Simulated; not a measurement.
# PdRh, r2SCAN: a self-consistent calculation at fixed positions

Program: an electronic-structure code (development build), plane waves with its own PAW datasets. The cell is a crystal's, with a point defect. It was generated, and needn't be a real material.

## Input

Lengths are in Å, energies in eV and positions fractional. Keys for the starting density, mixing and convergence are left out.

```yaml
crystal:
  lattice:
    - [-1.812661, 0.022652, 1.867419]
    - [1.80863, -0.02627, 1.863388]
    - [-0.048921, 3.650526, -0.003618]
  atoms:
    - { symbol: Pd, position: [0.072452, 0.058885, 0.969619] }
    - { symbol: Rh, position: [0.442458, 0.511609, 0.508208] }
kpoints:
  mp_grid: { grid: [7, 7, 5], shift: [0.0, 0.0, 0.5] }
magnetization:
  spin_polarized: false
scf:
  occupations: { method: fermi_dirac }
  lower_state_search: "off"
hamiltonian:
  pseudopotentials: { kind: paw }
  xc: r2scan
basis:
  ecutwfc: 500
```

## Result

- Free energy: -13399.4536 eV per cell, -6699.7268 eV per atom (its zero depends on the PAW datasets)
- Energy extrapolated to zero smearing: -13399.4162 eV per cell
- Valence electrons: 35
- k-points at the start of the run: 123
- Spin: not polarised

Electrons near each atom are the smooth valence density's integral over a sphere (radii in Å: Pd 1.40, Rh 1.40). The spheres may overlap, only waves up to 11 Å⁻¹ are summed, and the values aren't ionic charges.

| Atom | Electrons |
|---|---|
| Pd 1 | 18.09 |
| Rh 2 | 16.92 |

Long-wave Fourier components of the smooth valence density, as its integral over the cell times exp(-iG·r), in electrons:

| h k l | d, Å | Re | Im |
|---|---|---|---|
| 0 0 1 | 3.650 | 0.74 | 3.16 |
| 1 0 0 | 2.601 | 0.45 | -7.84 |
| 0 1 0 | 2.595 | 0.22 | -3.03 |
| 1 0 1 | 2.136 | 14.8 | 0.11 |
| 0 1 -1 | 2.136 | 14.2 | -4.48 |
| 1 0 -1 | 2.100 | 12.9 | -1.90 |
| 0 1 1 | 2.095 | 14.9 | -2.30 |
| 1 1 0 | 1.865 | 10.2 | -3.15 |
| 0 0 2 | 1.825 | 11.6 | 1.80 |
| 1 -1 0 | 1.810 | 11.3 | 1.84 |
| 1 1 -1 | 1.662 | -1.71 | -6.13 |
| 1 1 1 | 1.660 | -0.36 | -4.25 |
| 1 -1 1 | 1.639 | 0.83 | -1.19 |
| 1 -1 -1 | 1.605 | 0.82 | -3.42 |

This state isn't known to be the ground state.
